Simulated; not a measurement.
# O4Tl2Nd, r2SCAN: a self-consistent calculation at fixed positions

Program: an electronic-structure code (development build), plane waves with its own PAW datasets. The cell is a crystal's, with a point defect. It was generated, and needn't be a real material.

## Input

Lengths are in Å, energies in eV and positions fractional. Keys for the starting density, mixing and convergence are left out.

```yaml
crystal:
  lattice:
    - [3.568174, -0.003573, -0.007634]
    - [-1.787182, 2.95231, 0.021161]
    - [-0.028523, 0.074829, 13.018865]
  atoms:
    - { symbol: O, position: [0.318408, 0.655709, 0.423894] }
    - { symbol: O, position: [0.683657, 0.326685, 0.925623] }
    - { symbol: O, position: [0.319546, 0.67584, 0.071207] }
    - { symbol: O, position: [0.64657, 0.311531, 0.570583] }
    - { symbol: Tl, position: [0.702329, 0.342062, 0.251242] }
    - { symbol: Tl, position: [0.321405, 0.656627, 0.750254] }
    - { symbol: Nd, position: [0.959539, 0.966254, 0.001711] }
kpoints:
  mp_grid: { grid: [6, 6, 2], shift: [0.5, 0.0, 0.5] }
magnetization:
  spin_polarized: false
scf:
  occupations: { method: fermi_dirac }
  lower_state_search: standard
hamiltonian:
  pseudopotentials: { kind: paw }
  xc: r2scan
basis:
  ecutwfc: 500
```

## Result

- Free energy: -32527.8848 eV per cell, -4646.8407 eV per atom (its zero depends on the PAW datasets)
- Energy extrapolated to zero smearing: -32527.6342 eV per cell
- Valence electrons: 64
- k-points at the start of the run: 36
- Spin: not polarised

Electrons near each atom are the smooth valence density's integral over a sphere (radii in Å: O 0.95, Tl 1.40, Nd 1.40). The spheres may overlap, only waves up to 11 Å⁻¹ are summed, and the values aren't ionic charges.

| Atom | Electrons |
|---|---|
| O 1 | 5.14 |
| O 2 | 5.73 |
| O 3 | 5.75 |
| O 4 | 5.13 |
| Tl 5 | 11.14 |
| Tl 6 | 11.13 |
| Nd 7 | 11.91 |

Long-wave Fourier components of the smooth valence density, as its integral over the cell times exp(-iG·r), in electrons:

| h k l | d, Å | Re | Im |
|---|---|---|---|
| 0 0 1 | 13.018 | 13.1 | -0.22 |
| 0 0 2 | 6.509 | 3.44 | 0.34 |
| 0 0 3 | 4.339 | 9.47 | -0.34 |
| 0 0 4 | 3.255 | 17.3 | -0.84 |
| 1 -1 0 | 3.056 | -11.7 | 0.91 |
| 1 0 0 | 3.051 | -6.97 | 1.60 |
| 1 -1 -1 | 2.982 | 10.1 | -0.40 |
| 1 0 1 | 2.972 | 12.5 | 0.64 |
| 1 -1 1 | 2.969 | 0.53 | 1.29 |
| 1 0 -1 | 2.969 | 0.92 | 3.23 |
| 0 1 0 | 2.950 | -9.36 | 0.95 |
| 0 1 1 | 2.885 | 1.60 | 2.06 |
| 0 1 -1 | 2.870 | 10.1 | 1.60 |
| 1 -1 -2 | 2.777 | 7.65 | -0.02 |

This state isn't known to be the ground state.
